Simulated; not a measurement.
# YRu2Pt2, r2SCAN: a self-consistent calculation at fixed positions

Program: an electronic-structure code (development build), plane waves with its own PAW datasets. The cell is a known structure type with other elements put in, at an estimated volume. It was generated, and needn't be a real material.

## Input

Lengths are in Å, energies in eV and positions fractional. Keys for the starting density, mixing and convergence are left out.

```yaml
crystal:
  lattice:
    - [0.0, 4.115201, 0.0]
    - [4.115201, 0.0, 0.0]
    - [2.057601, 2.057601, -4.722079]
  atoms:
    - { symbol: "Y", position: [0.0, 0.0, 0.0] }
    - { symbol: Ru, position: [0.75, 0.25, 0.5] }
    - { symbol: Ru, position: [0.25, 0.75, 0.5] }
    - { symbol: Pt, position: [0.375, 0.375, 0.25] }
    - { symbol: Pt, position: [0.625, 0.625, 0.75] }
kpoints:
  mp_grid: { grid: [5, 5, 4], shift: [0.5, 0.5, 0.0] }
magnetization:
  spin_polarized: false
scf:
  occupations: { method: fermi_dirac }
  lower_state_search: "off"
hamiltonian:
  pseudopotentials: { kind: paw }
  xc: r2scan
basis:
  ecutwfc: 500
```

## Result

- Free energy: -40713.1977 eV per cell, -8142.6395 eV per atom (its zero depends on the PAW datasets)
- Energy extrapolated to zero smearing: -40713.1155 eV per cell
- Valence electrons: 79
- k-points at the start of the run: 33
- Spin: not polarised

Electrons near each atom are the smooth valence density's integral over a sphere (radii in Å: Y 1.40, Ru 1.40, Pt 1.40). The spheres may overlap, only waves up to 11 Å⁻¹ are summed, and the values aren't ionic charges.

| Atom | Electrons |
|---|---|
| Y 1 | 8.91 |
| Ru 2 | 15.85 |
| Ru 3 | 15.85 |
| Pt 4 | 17.83 |
| Pt 5 | 17.83 |

Long-wave Fourier components of the smooth valence density, as its integral over the cell times exp(-iG·r), in electrons:

| h k l | d, Å | Re | Im |
|---|---|---|---|
| 0 0 1 | 4.722 | -18.0 | 0.00 |
| 0 1 0 | 3.773 | -11.7 | 0.00 |
| 0 1 1 | 3.773 | -11.7 | 0.00 |
| 1 0 0 | 3.773 | -11.7 | 0.00 |
| 1 0 1 | 3.773 | -11.7 | 0.00 |
| 1 1 1 | 2.910 | 7.23 | 0.00 |
| 1 -1 0 | 2.910 | 7.22 | 0.00 |
| 0 1 2 | 2.500 | 16.7 | 0.00 |
| 0 1 -1 | 2.500 | 16.7 | 0.00 |
| 1 0 2 | 2.500 | 16.7 | 0.00 |
| 1 0 -1 | 2.500 | 16.7 | 0.00 |
| 1 1 0 | 2.477 | 19.8 | 0.00 |
| 1 1 2 | 2.477 | 19.8 | 0.00 |
| 1 -1 1 | 2.477 | 19.8 | 0.00 |

This state isn't known to be the ground state.
